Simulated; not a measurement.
# Yb3Pd3Tl3, PBEsol: a self-consistent calculation at fixed positions

Program: an electronic-structure code (development build), plane waves with its own PAW datasets. The cell matches entry 1523615 of the Crystallography Open Database, at 1.023 times its volume per atom.

## Input

Lengths are in Å, energies in eV and positions fractional. Keys for the starting density, mixing and convergence are left out.

```yaml
crystal:
  lattice:
    - [7.77671131, 0.0, 0.0]
    - [-3.88835566, 6.73482946, 0.0]
    - [0.0, 0.0, 3.92815098]
  atoms:
    - { symbol: Yb, position: [0.585, 0.0, 0.5] }
    - { symbol: Yb, position: [0.415, 0.415, 0.5] }
    - { symbol: Yb, position: [0.0, 0.585, 0.5] }
    - { symbol: Pd, position: [0.0, 0.0, 0.5] }
    - { symbol: Pd, position: [0.3333, 0.6667, 0.0] }
    - { symbol: Pd, position: [0.6667, 0.3333, 0.0] }
    - { symbol: Tl, position: [0.245, 0.0, 0.0] }
    - { symbol: Tl, position: [0.755, 0.755, 0.0] }
    - { symbol: Tl, position: [0.0, 0.245, 0.0] }
kpoints:
  mp_grid: { grid: [3, 3, 5], shift: [0.0, 0.0, 0.0] }
magnetization:
  spin_polarized: true
scf:
  occupations: { method: fermi_dirac }
hamiltonian:
  pseudopotentials: { kind: paw }
  xc: pbesol
basis:
  ecutwfc: 420
```

## Result

- Free energy: -95641.8677 eV per cell, -10626.8742 eV per atom (its zero depends on the PAW datasets)
- Energy extrapolated to zero smearing: -95641.6586 eV per cell
- Valence electrons: 165
- k-points at the start of the run: 12
- Spin: collinear, with every site's spin moment under 0.01 μB

Electrons near each atom are the smooth valence density's integral over a sphere (radii in Å: Yb 1.40, Pd 1.40, Tl 1.40). The spheres may overlap, only waves up to 11 Å⁻¹ are summed, and the values aren't ionic charges.

| Atom | Electrons |
|---|---|
| Yb 1 | 21.99 |
| Yb 2 | 21.99 |
| Yb 3 | 21.99 |
| Pd 4 | 17.43 |
| Pd 5 | 17.26 |
| Pd 6 | 17.26 |
| Tl 7 | 11.42 |
| Tl 8 | 11.42 |
| Tl 9 | 11.42 |

Long-wave Fourier components of the smooth valence density, as its integral over the cell times exp(-iG·r), in electrons:

| h k l | d, Å | Re | Im |
|---|---|---|---|
| 1 -1 0 | 6.735 | -3.80 | 0.00 |
| 0 1 0 | 6.735 | -3.78 | 0.00 |
| 1 0 0 | 6.735 | -3.78 | 0.00 |
| 0 0 1 | 3.928 | -16.0 | 0.00 |
| 1 -2 0 | 3.888 | 10.1 | 18.5 |
| 2 -1 0 | 3.888 | 10.1 | -18.5 |
| 1 1 0 | 3.888 | 10.1 | 18.5 |
| 1 -1 1 | 3.393 | -4.62 | 0.00 |
| 1 -1 -1 | 3.393 | -4.62 | 0.00 |
| 0 1 1 | 3.393 | -4.60 | 0.00 |
| 0 1 -1 | 3.393 | -4.60 | 0.00 |
| 1 0 1 | 3.393 | -4.60 | 0.00 |
| 1 0 -1 | 3.393 | -4.60 | 0.00 |
| 2 -2 0 | 3.367 | 26.6 | 0.00 |

This state isn't known to be the ground state.
